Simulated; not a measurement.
# Ru2Zn6, PBE: a self-consistent calculation at fixed positions

Program: an electronic-structure code (development build), plane waves with its own PAW datasets. The cell is strained, with displaced atoms. It was generated, and needn't be a real material.

## Input

Lengths are in Å, energies in eV and positions fractional. Keys for the starting density, mixing and convergence are left out.

```yaml
crystal:
  lattice:
    - [-0.017516, 3.801088, 0.009947]
    - [3.783123, -0.017516, 0.084441]
    - [1.708599, 1.871265, -7.891078]
  atoms:
    - { symbol: Ru, position: [0.129394, 0.133778, 0.756029] }
    - { symbol: Ru, position: [0.92389, 0.885043, 0.246764] }
    - { symbol: Zn, position: [0.476349, 0.979975, 0.013513] }
    - { symbol: Zn, position: [0.046125, 0.457391, 0.994746] }
    - { symbol: Zn, position: [0.780882, 0.234036, 0.506271] }
    - { symbol: Zn, position: [0.292255, 0.735586, 0.487658] }
    - { symbol: Zn, position: [0.626194, 0.549766, 0.747972] }
    - { symbol: Zn, position: [0.36798, 0.427744, 0.249228] }
kpoints:
  mp_grid: { grid: [5, 5, 3], shift: [0.0, 0.0, 0.5] }
magnetization:
  spin_polarized: false
scf:
  occupations: { method: fermi_dirac }
  lower_state_search: "off"
hamiltonian:
  pseudopotentials: { kind: paw }
  xc: pbe
basis:
  ecutwfc: 420
```

## Result

- Free energy: -31671.5678 eV per cell, -3958.9460 eV per atom (its zero depends on the PAW datasets)
- Energy extrapolated to zero smearing: -31671.4976 eV per cell
- Valence electrons: 104
- k-points at the start of the run: 38
- Spin: not polarised

Electrons near each atom are the smooth valence density's integral over a sphere (radii in Å: Ru 1.40, Zn 1.40). The spheres may overlap, only waves up to 11 Å⁻¹ are summed, and the values aren't ionic charges.

| Atom | Electrons |
|---|---|
| Ru 1 | 15.11 |
| Ru 2 | 15.17 |
| Zn 3 | 11.54 |
| Zn 4 | 11.56 |
| Zn 5 | 11.47 |
| Zn 6 | 11.47 |
| Zn 7 | 11.55 |
| Zn 8 | 11.58 |

Long-wave Fourier components of the smooth valence density, as the integral over the cell of the density times exp(-iG·r), in electrons:

| h k l | d, Å | Re | Im |
|---|---|---|---|
| 0 0 1 | 7.932 | 0.74 | -1.02 |
| 0 0 2 | 3.966 | -4.84 | -0.18 |
| 0 1 0 | 3.715 | -0.75 | -3.51 |
| 1 0 0 | 3.701 | 4.24 | -7.22 |
| 1 0 1 | 3.692 | -0.16 | -5.78 |
| 0 1 1 | 3.641 | 11.0 | -3.95 |
| 0 1 -1 | 3.142 | -8.37 | 0.85 |
| 1 0 -1 | 3.095 | 2.51 | -3.16 |
| 1 0 2 | 3.078 | -1.84 | 1.24 |
| 0 1 2 | 3.013 | 1.36 | -1.00 |
| 1 -1 0 | 2.693 | 1.83 | 6.47 |
| 1 1 1 | 2.668 | -0.14 | -2.37 |
| 0 0 3 | 2.644 | -1.36 | -2.04 |
| 1 -1 1 | 2.572 | 4.85 | -0.37 |

This state isn't known to be the ground state.
